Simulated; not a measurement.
# TlCl, r2SCAN: a self-consistent calculation at fixed positions

Program: an electronic-structure code (development build), plane waves with its own PAW datasets. The cell is a known structure type with other elements put in, then strained and with its atoms displaced. It was generated, and needn't be a real material.

## Input

Lengths are in Å, energies in eV and positions fractional. Keys for the starting density, mixing and convergence are left out.

```yaml
crystal:
  lattice:
    - [3.869542, 0.085395, -0.099909]
    - [0.085395, 3.855155, -0.030325]
    - [-0.099909, -0.030325, 3.884233]
  atoms:
    - { symbol: Tl, position: [0.023761, 0.011399, 0.999321] }
    - { symbol: Cl, position: [0.501662, 0.509079, 0.504959] }
kpoints:
  mp_grid: { grid: [5, 5, 5], shift: [0.0, 0.5, 0.5] }
magnetization:
  spin_polarized: false
scf:
  occupations: { method: fermi_dirac }
  lower_state_search: "off"
hamiltonian:
  pseudopotentials: { kind: paw }
  xc: r2scan
basis:
  ecutwfc: 500
```

## Result

- Free energy: -12544.4462 eV per cell, -6272.2231 eV per atom (its zero depends on the PAW datasets)
- Energy extrapolated to zero smearing: -12544.4462 eV per cell
- Valence electrons: 20
- k-points at the start of the run: 63
- Spin: not polarised

Electrons near each atom are the smooth valence density's integral over a sphere (radii in Å: Tl 1.40, Cl 1.28). The spheres may overlap, only waves up to 11 Å⁻¹ are summed, and the values aren't ionic charges.

| Atom | Electrons |
|---|---|
| Tl 1 | 11.11 |
| Cl 2 | 6.18 |

Long-wave Fourier components of the smooth valence density, as the integral over the cell of the density times exp(-iG·r), in electrons:

| h k l | d, Å | Re | Im |
|---|---|---|---|
| 0 0 1 | 3.880 | 3.88 | 0.18 |
| 1 0 0 | 3.863 | 3.78 | -1.22 |
| 0 1 0 | 3.852 | 3.85 | -0.35 |
| 1 0 -1 | 2.810 | 9.58 | -0.91 |
| 1 1 0 | 2.789 | 9.40 | -1.61 |
| 0 1 -1 | 2.753 | 9.37 | -0.56 |
| 0 1 1 | 2.715 | 9.18 | -0.68 |
| 1 0 1 | 2.670 | 8.93 | -0.99 |
| 1 -1 0 | 2.670 | 8.97 | -0.33 |
| 1 1 -1 | 2.317 | 2.80 | -1.04 |
| 1 -1 -1 | 2.226 | 2.82 | -0.53 |
| 1 1 1 | 2.216 | 2.72 | -0.82 |
| 1 -1 1 | 2.174 | 2.76 | -0.36 |
| 0 0 2 | 1.940 | 4.83 | -0.04 |

This state isn't known to be the ground state.
